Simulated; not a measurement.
# TiPr2Ge2, PBE: a self-consistent calculation at fixed positions

Program: an electronic-structure code (development build), plane waves with its own PAW datasets. The cell is a crystal's, with a point defect. It was generated, and needn't be a real material.

## Input

Lengths are in Å, energies in eV and positions fractional. Keys for the starting density, mixing and convergence are left out.

```yaml
crystal:
  lattice:
    - [4.112331, -0.005798, 0.035216]
    - [-0.005798, 4.098673, -0.004388]
    - [0.067335, -0.008391, 7.826377]
  atoms:
    - { symbol: Ti, position: [0.728987, 0.14694, 0.007029] }
    - { symbol: Pr, position: [0.221036, 0.235573, 0.61645] }
    - { symbol: Pr, position: [0.741793, 0.744829, 0.365771] }
    - { symbol: Ge, position: [0.223187, 0.270828, 0.200391] }
    - { symbol: Ge, position: [0.702497, 0.822188, 0.770559] }
kpoints:
  mp_grid: { grid: [5, 5, 3], shift: [0.0, 0.0, 0.5] }
magnetization:
  spin_polarized: false
scf:
  occupations: { method: fermi_dirac }
  lower_state_search: "off"
hamiltonian:
  pseudopotentials: { kind: paw }
  xc: pbe
basis:
  ecutwfc: 420
```

## Result

- Free energy: -24958.5133 eV per cell, -4991.7027 eV per atom (its zero depends on the PAW datasets)
- Energy extrapolated to zero smearing: -24958.0462 eV per cell
- Valence electrons: 66
- k-points at the start of the run: 38
- Spin: not polarised

Electrons near each atom are the smooth valence density's integral over a sphere (radii in Å: Ti 1.40, Pr 1.40, Ge 1.40). The spheres may overlap, only waves up to 11 Å⁻¹ are summed, and the values aren't ionic charges.

| Atom | Electrons |
|---|---|
| Ti 1 | 10.83 |
| Pr 2 | 10.44 |
| Pr 3 | 10.48 |
| Ge 4 | 13.00 |
| Ge 5 | 13.12 |

Long-wave Fourier components of the smooth valence density, as its integral over the cell times exp(-iG·r), in electrons:

| h k l | d, Å | Re | Im |
|---|---|---|---|
| 0 0 1 | 7.825 | 0.85 | -0.85 |
| 1 0 0 | 4.112 | -1.57 | 8.59 |
| 0 1 0 | 4.099 | 9.39 | -8.05 |
| 0 0 2 | 3.913 | -11.2 | -4.42 |
| 1 0 1 | 3.666 | -11.7 | 3.07 |
| 0 1 -1 | 3.634 | 15.0 | -14.5 |
| 0 1 1 | 3.628 | -5.23 | -1.59 |
| 1 0 -1 | 3.615 | 8.37 | 10.4 |
| 1 -1 0 | 2.907 | 20.3 | 13.4 |
| 1 1 0 | 2.899 | -24.1 | 4.28 |
| 1 0 2 | 2.859 | -16.7 | 1.69 |
| 0 1 -2 | 2.833 | 19.5 | -7.93 |
| 0 1 2 | 2.827 | -17.1 | -6.28 |
| 1 0 -2 | 2.811 | 17.6 | 7.06 |

This state isn't known to be the ground state.
